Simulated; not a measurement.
# ITe, PBE with spin-orbit coupling: a self-consistent calculation at fixed positions

Program: an electronic-structure code (development build), plane waves with its own PAW datasets. The cell is a known structure type with other elements put in, at an estimated volume. It was generated, and needn't be a real material.

## Input

Lengths are in Å, energies in eV and positions fractional. Keys for the starting density, mixing and convergence are left out.

```yaml
crystal:
  lattice:
    - [0.0, 3.309021, 3.309021]
    - [3.309021, 0.0, 3.309021]
    - [3.309021, 3.309021, 0.0]
  atoms:
    - { symbol: I, position: [0.0, 0.0, 0.0] }
    - { symbol: Te, position: [0.5, 0.5, 0.5] }
kpoints:
  mp_grid: { grid: [5, 5, 5], shift: [0.0, 0.0, 0.0] }
magnetization:
  noncollinear: true
  spin_orbit: true
scf:
  occupations: { method: fermi_dirac, width: 0.1029 }
hamiltonian:
  pseudopotentials: { kind: paw_fr }
  xc: pbe
basis:
  ecutwfc: 420
```

## Result

- Free energy: -14498.0642 eV per cell, -7249.0321 eV per atom (its zero depends on the PAW datasets)
- Energy extrapolated to zero smearing: -14498.0356 eV per cell
- Valence electrons: 33
- k-points at the start of the run: 10
- Spin: spinor wavefunctions, with every site's spin moment under 0.01 μB

Electrons near each atom are the smooth valence density's integral over a sphere (radii in Å: I 1.40, Te 1.40). The spheres may overlap, only waves up to 11 Å⁻¹ are summed, and the values aren't ionic charges.

| Atom | Electrons |
|---|---|
| I 1 | 14.94 |
| Te 2 | 13.92 |

Long-wave Fourier components of the smooth valence density, as its integral over the cell times exp(-iG·r), in electrons:

| h k l | d, Å | Re | Im |
|---|---|---|---|
| 1 1 1 | 3.821 | 0.81 | 0.00 |
| 0 0 1 | 3.821 | 0.81 | 0.00 |
| 0 1 0 | 3.821 | 0.81 | 0.00 |
| 1 0 0 | 3.821 | 0.81 | 0.00 |
| 0 1 1 | 3.309 | 21.0 | 0.00 |
| 1 0 1 | 3.309 | 21.0 | 0.00 |
| 1 1 0 | 3.309 | 21.0 | 0.00 |
| 0 1 -1 | 2.340 | 15.1 | 0.00 |
| 1 0 -1 | 2.340 | 15.1 | 0.00 |
| 1 1 2 | 2.340 | 15.1 | 0.00 |
| 1 2 1 | 2.340 | 15.1 | 0.00 |
| 1 -1 0 | 2.340 | 15.1 | 0.00 |
| 2 1 1 | 2.340 | 15.1 | 0.00 |
| 0 2 1 | 1.995 | 0.48 | 0.00 |

This state isn't known to be the ground state.
